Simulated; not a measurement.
# Eu2Cu2Ga6, PBE +U: a self-consistent calculation at fixed positions

Program: an electronic-structure code (development build), plane waves with its own PAW datasets. The cell is strained, with displaced atoms. It was generated, and needn't be a real material.

## Input

Lengths are in Å, energies in eV and positions fractional. Keys for the starting density, mixing and convergence are left out.

```yaml
crystal:
  lattice:
    - [-2.072828, 2.276249, 5.40949]
    - [4.224198, 0.00542, 0.029132]
    - [0.010841, 8.586797, 0.210774]
  atoms:
    - { symbol: Eu, position: [0.278645, 0.168555, 0.937917], spin: 7.0 }
    - { symbol: Eu, position: [0.304293, 0.198023, 0.415725], spin: -7.0 }
    - { symbol: Cu, position: [0.075124, 0.557865, 0.204166], spin: 1.0 }
    - { symbol: Cu, position: [0.030037, 0.523525, 0.723167], spin: -1.0 }
    - { symbol: Ga, position: [0.719775, 0.355999, 0.573289] }
    - { symbol: Ga, position: [0.794897, 0.397818, 0.10453] }
    - { symbol: Ga, position: [0.765433, 0.909592, 0.303806] }
    - { symbol: Ga, position: [0.795288, 0.869677, 0.79931] }
    - { symbol: Ga, position: [0.474734, 0.721889, 0.654195] }
    - { symbol: Ga, position: [0.558181, 0.761732, 0.11149] }
kpoints:
  mp_grid: { grid: [4, 5, 3], shift: [0.0, 0.5, 0.0] }
magnetization:
  spin_polarized: true
scf:
  occupations: { method: cold, width: 0.2946 }
hamiltonian:
  pseudopotentials: { kind: paw }
  xc: pbe
  hubbard:
    projectors: all-electron-ortho-atomic
    sites: [{ species: Cu, l: d, u_eff: 2.52 }]
basis:
  ecutwfc: 420
```

## Result

- Free energy: -53483.1305 eV per cell, -5348.3131 eV per atom (its zero depends on the PAW datasets)
- Energy extrapolated to zero smearing: -53483.2467 eV per cell
- Valence electrons: 150
- k-points at the start of the run: 31
- Spin: collinear
- Total spin moment of the cell: about -0.1 μB

Electrons near each atom are the smooth valence density's integral over a sphere (radii in Å: Eu 1.40, Cu 1.40, Ga 1.40). The spheres may overlap, only waves up to 11 Å⁻¹ are summed, and the values aren't ionic charges. The spin moments are the program's own, from other spheres that don't overlap.

| Atom | Electrons | Spin moment, μB |
|---|---|---|
| Eu 1 | 14.79 | 6.66 |
| Eu 2 | 14.79 | -6.70 |
| Cu 3 | 18.74 | 0.00 |
| Cu 4 | 18.61 | 0.00 |
| Ga 5 | 12.06 | 0.00 |
| Ga 6 | 12.38 | -0.01 |
| Ga 7 | 12.13 | 0.00 |
| Ga 8 | 12.12 | 0.00 |
| Ga 9 | 12.26 | 0.00 |
| Ga 10 | 12.33 | 0.00 |

Long-wave Fourier components of the smooth valence density, as its integral over the cell times exp(-iG·r), in electrons:

| h k l | d, Å | Re | Im |
|---|---|---|---|
| 0 0 1 | 7.835 | 3.90 | -1.15 |
| 1 0 1 | 5.633 | 6.96 | -0.61 |
| 1 0 0 | 5.366 | 8.86 | 8.85 |
| 1 0 2 | 4.052 | -11.5 | -9.07 |
| 0 1 0 | 3.949 | -21.5 | 5.89 |
| 0 0 2 | 3.917 | -24.2 | -21.1 |
| 1 -1 0 | 3.912 | -10.1 | 6.57 |
| 1 0 -1 | 3.766 | 5.49 | -0.66 |
| 0 1 1 | 3.757 | -1.90 | 4.00 |
| 1 -1 1 | 3.735 | 1.86 | 3.48 |
| 0 1 -1 | 3.334 | 2.50 | 8.02 |
| 1 -1 -1 | 3.305 | -0.13 | 0.89 |
| 0 1 2 | 3.013 | 31.2 | 5.57 |
| 1 -1 2 | 3.007 | 28.9 | 16.4 |

This state isn't known to be the ground state.
